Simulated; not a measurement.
# DyN, a composed functional +U: a self-consistent calculation at fixed positions

Program: an electronic-structure code (development build), plane waves with its own PAW datasets. The cell is a known structure type with other elements put in, at an estimated volume. It was generated, and needn't be a real material.

## Input

Lengths are in Å, energies in eV and positions fractional. Keys for the starting density, mixing and convergence are left out.

```yaml
crystal:
  lattice:
    - [0.0, 2.438773, 2.438773]
    - [2.438773, 0.0, 2.438773]
    - [2.438773, 2.438773, 0.0]
  atoms:
    - { symbol: Dy, position: [0.0, 0.0, 0.0] }
    - { symbol: "N", position: [0.5, 0.5, 0.5] }
kpoints:
  mp_grid: { grid: [6, 6, 6], shift: [0.0, 0.0, 0.0] }
magnetization:
  spin_polarized: false
scf:
  occupations: { method: methfessel_paxton, width: 0.1754 }
hamiltonian:
  pseudopotentials: { kind: paw }
  xc: { exchange: b88, correlation: lda }
  hubbard:
    projectors: all-electron-ortho-atomic
    sites: [{ species: Dy, l: f, u_eff: 3.77 }]
basis:
  ecutwfc: 420
```

## Result

- Free energy: -11101.2681 eV per cell, -5550.6340 eV per atom (its zero depends on the PAW datasets)
- Energy extrapolated to zero smearing: -11101.2660 eV per cell
- Valence electrons: 25
- k-points at the start of the run: 112 (the crystal's symmetry wasn't imposed)
- Spin: not polarised

Electrons near each atom are the smooth valence density's integral over a sphere (radii in Å: Dy 1.40, N 1.02). The spheres may overlap, only waves up to 11 Å⁻¹ are summed, and the values aren't ionic charges.

| Atom | Electrons |
|---|---|
| Dy 1 | 18.03 |
| N 2 | 4.86 |

Eigenvalues of the Hubbard occupation matrices (for one spin):

- Dy 1 4f: 0.00 0.03 0.67 0.99 0.99 1.00 1.00

Long-wave Fourier components of the smooth valence density, as its integral over the cell times exp(-iG·r), in electrons:

| h k l | d, Å | Re | Im |
|---|---|---|---|
| 0 0 1 | 2.816 | 8.72 | 0.00 |
| 0 1 0 | 2.816 | 8.72 | 0.00 |
| 1 0 0 | 2.816 | 8.73 | 0.00 |
| 1 1 1 | 2.816 | 8.73 | 0.00 |
| 0 1 1 | 2.439 | 13.6 | 0.00 |
| 1 0 1 | 2.439 | 13.6 | 0.00 |
| 1 1 0 | 2.439 | 13.6 | 0.00 |
| 0 1 -1 | 1.724 | 8.44 | 0.00 |
| 1 0 -1 | 1.724 | 8.43 | 0.00 |
| 1 1 2 | 1.724 | 8.43 | 0.00 |
| 1 2 1 | 1.724 | 8.43 | 0.00 |
| 1 -1 0 | 1.724 | 8.43 | 0.00 |
| 2 1 1 | 1.724 | 8.47 | 0.00 |
| 0 1 2 | 1.471 | 4.31 | 0.00 |

This state isn't known to be the ground state.
